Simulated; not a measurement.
# NdBaFe2O5, r2SCAN: a self-consistent calculation at fixed positions

Program: an electronic-structure code (development build), plane waves with its own PAW datasets. The cell is strained, with displaced atoms. It was generated, and needn't be a real material. It carries a charge of -2 e.

## Input

Lengths are in Å, energies in eV and positions fractional. Keys for the starting density, mixing and convergence are left out.

```yaml
crystal:
  lattice:
    - [3.861895, -0.014917, -0.028442]
    - [-0.014874, 3.970001, 0.00085]
    - [-0.054804, 0.001642, 7.45068]
  atoms:
    - { symbol: Nd, position: [0.981458, 0.035151, 0.516631] }
    - { symbol: Ba, position: [0.001602, 0.979257, 0.027497] }
    - { symbol: Fe, position: [0.473248, 0.505682, 0.227731] }
    - { symbol: Fe, position: [0.440193, 0.565504, 0.762147] }
    - { symbol: O, position: [0.530757, 0.500453, 0.988366] }
    - { symbol: O, position: [0.482073, 0.040162, 0.285943] }
    - { symbol: O, position: [0.4642, 0.967937, 0.703848] }
    - { symbol: O, position: [0.022622, 0.559348, 0.317935] }
    - { symbol: O, position: [0.998088, 0.489887, 0.695043] }
kpoints:
  mp_grid: { grid: [5, 5, 3], shift: [0.0, 0.5, 0.5] }
magnetization:
  spin_polarized: false
scf:
  occupations: { method: fermi_dirac }
  lower_state_search: standard
hamiltonian:
  pseudopotentials: { kind: paw }
  xc: r2scan
total_charge: -2
basis:
  ecutwfc: 500
```

## Result

- Free energy: -25098.0306 eV per cell, -2788.6701 eV per atom (its zero depends on the PAW datasets)
- Energy extrapolated to zero smearing: -25097.8191 eV per cell
- Valence electrons: 88
- k-points at the start of the run: 38
- Spin: not polarised

Electrons near each atom are the smooth valence density's integral over a sphere (radii in Å: Nd 1.40, Ba 1.40, Fe 1.40, O 0.95). The spheres may overlap, only waves up to 11 Å⁻¹ are summed, and the values aren't ionic charges.

| Atom | Electrons |
|---|---|
| Nd 1 | 11.81 |
| Ba 2 | 7.62 |
| Fe 3 | 16.81 |
| Fe 4 | 17.75 |
| O 5 | 5.92 |
| O 6 | 5.78 |
| O 7 | 5.91 |
| O 8 | 5.77 |
| O 9 | 5.83 |

Long-wave Fourier components of the smooth valence density, as the integral over the cell of the density times exp(-iG·r), in electrons:

| h k l | d, Å | Re | Im |
|---|---|---|---|
| 0 0 1 | 7.450 | -2.33 | 0.42 |
| 0 1 0 | 3.970 | -16.3 | 5.74 |
| 1 0 0 | 3.861 | -16.0 | -7.38 |
| 0 0 2 | 3.725 | -23.1 | -4.22 |
| 0 1 1 | 3.504 | -14.1 | 2.28 |
| 0 1 -1 | 3.503 | -5.29 | 1.99 |
| 1 0 -1 | 3.449 | -14.1 | -0.66 |
| 1 0 1 | 3.408 | -9.79 | 0.68 |
| 1 -1 0 | 2.779 | 14.4 | 8.36 |
| 1 1 0 | 2.758 | 18.6 | 0.59 |
| 0 1 2 | 2.717 | 21.6 | -8.07 |
| 0 1 -2 | 2.716 | 24.0 | -4.15 |
| 1 0 -2 | 2.701 | 25.1 | 9.03 |
| 1 0 2 | 2.661 | 25.3 | 8.25 |

This state isn't known to be the ground state. Spin polarisation was switched off, and a magnetic state may lie much lower.
